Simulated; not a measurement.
# Pt3In, a composed functional: a self-consistent calculation at fixed positions

Program: an electronic-structure code (development build), plane waves with its own PAW datasets. The cell is a known structure type with other elements put in, at an estimated volume, with no exact symmetry. It was generated, and needn't be a real material.

## Input

Lengths are in Å, energies in eV and positions fractional. Keys for the starting density, mixing and convergence are left out.

```yaml
crystal:
  lattice:
    - [4.13221288, -0.00220073, 0.01876191]
    - [-0.00220073, 4.15286475, 0.01124055]
    - [0.01876191, 0.01124055, 4.09163798]
  atoms:
    - { symbol: Pt, position: [0.52287, 0.484729, 0.0404] }
    - { symbol: Pt, position: [0.993243, 0.494076, 0.460995] }
    - { symbol: Pt, position: [0.523758, 0.00616, 0.498178] }
    - { symbol: In, position: [0.934447, 0.948533, 0.023791] }
kpoints:
  mp_grid: { grid: [4, 4, 5], shift: [0.5, 0.0, 0.5] }
magnetization:
  spin_polarized: false
scf:
  occupations: { method: cold, width: 0.2904 }
  lower_state_search: "off"
hamiltonian:
  pseudopotentials: { kind: paw }
  xc:
    exchange: { pbe: { weight: 1.0, kappa: 0.742, mu: 0.1709 } }
    correlation: pbe
basis:
  ecutwfc: 420
```

## Result

- Free energy: -42890.2844 eV per cell, -10722.5711 eV per atom (its zero depends on the PAW datasets)
- Energy extrapolated to zero smearing: -42890.2874 eV per cell
- Valence electrons: 67
- k-points at the start of the run: 40
- Spin: not polarised

Electrons near each atom are the smooth valence density's integral over a sphere (radii in Å: Pt 1.40, In 1.40). The spheres may overlap, only waves up to 11 Å⁻¹ are summed, and the values aren't ionic charges.

| Atom | Electrons |
|---|---|
| Pt 1 | 16.99 |
| Pt 2 | 16.95 |
| Pt 3 | 16.94 |
| In 4 | 11.70 |

Long-wave Fourier components of the smooth valence density, as its integral over the cell times exp(-iG·r), in electrons:

| h k l | d, Å | Re | Im |
|---|---|---|---|
| 0 1 0 | 4.153 | -4.62 | 0.69 |
| 1 0 0 | 4.132 | -4.69 | 8.38 |
| 0 0 1 | 4.091 | -4.31 | -8.27 |
| 1 -1 0 | 2.931 | -3.50 | -0.74 |
| 1 1 0 | 2.928 | -4.93 | 5.60 |
| 0 1 1 | 2.922 | -3.62 | 6.17 |
| 1 0 1 | 2.921 | -2.30 | 1.54 |
| 0 1 -1 | 2.907 | -3.61 | -1.91 |
| 1 0 -1 | 2.894 | -4.17 | 3.19 |
| 1 1 1 | 2.393 | 29.1 | 2.00 |
| 1 -1 1 | 2.385 | 29.6 | -3.07 |
| 1 -1 -1 | 2.380 | 30.4 | -1.49 |
| 1 1 -1 | 2.369 | 28.0 | 3.21 |
| 0 2 0 | 2.076 | 24.2 | 4.26 |

This state isn't known to be the ground state.
